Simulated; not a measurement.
# EuGa, a composed functional: a self-consistent calculation at fixed positions

Program: an electronic-structure code (development build), plane waves with its own PAW datasets. The cell is a known structure type with other elements put in, at an estimated volume. It was generated, and needn't be a real material.

## Input

Lengths are in Å, energies in eV and positions fractional. Keys for the starting density, mixing and convergence are left out.

```yaml
crystal:
  lattice:
    - [0.0, 2.83427172, 2.83427172]
    - [2.83427172, 0.0, 2.83427172]
    - [2.83427172, 2.83427172, 0.0]
  atoms:
    - { symbol: Eu, position: [0.5, 0.5, 0.5] }
    - { symbol: Ga, position: [0.0, 0.0, 0.0] }
kpoints:
  mp_grid: { grid: [6, 6, 6], shift: [0.0, 0.0, 0.0] }
magnetization:
  spin_polarized: false
scf:
  occupations: { method: fermi_dirac, width: 0.1019 }
  lower_state_search: "off"
hamiltonian:
  pseudopotentials: { kind: paw }
  xc:
    exchange: { pbe: { weight: 1.0, kappa: 0.902, mu: 0.2494 } }
    correlation: lda
basis:
  ecutwfc: 420
```

## Result

- Free energy: -12701.4716 eV per cell, -6350.7358 eV per atom (its zero depends on the PAW datasets)
- Energy extrapolated to zero smearing: -12701.0557 eV per cell
- Valence electrons: 30
- k-points at the start of the run: 16
- Spin: not polarised

Electrons near each atom are the smooth valence density's integral over a sphere (radii in Å: Eu 1.40, Ga 1.40). The spheres may overlap, only waves up to 11 Å⁻¹ are summed, and the values aren't ionic charges.

| Atom | Electrons |
|---|---|
| Eu 1 | 14.92 |
| Ga 2 | 12.17 |

Long-wave Fourier components of the smooth valence density, as its integral over the cell times exp(-iG·r), in electrons:

| h k l | d, Å | Re | Im |
|---|---|---|---|
| 0 0 1 | 3.273 | -0.81 | 0.00 |
| 0 1 0 | 3.273 | -0.81 | 0.00 |
| 1 0 0 | 3.273 | -0.81 | 0.00 |
| 1 1 1 | 3.273 | -0.81 | 0.00 |
| 0 1 1 | 2.834 | 17.9 | 0.00 |
| 1 0 1 | 2.834 | 17.9 | 0.00 |
| 1 1 0 | 2.834 | 17.9 | 0.00 |
| 0 1 -1 | 2.004 | 12.9 | 0.00 |
| 1 0 -1 | 2.004 | 12.9 | 0.00 |
| 1 1 2 | 2.004 | 12.9 | 0.00 |
| 1 -1 0 | 2.004 | 12.9 | 0.00 |
| 1 2 1 | 2.004 | 12.9 | 0.00 |
| 2 1 1 | 2.004 | 12.9 | 0.00 |
| 0 1 2 | 1.709 | 1.63 | 0.00 |

A later search on this cell and these settings reached a state 99 meV per atom lower, so the state above isn't the ground state.
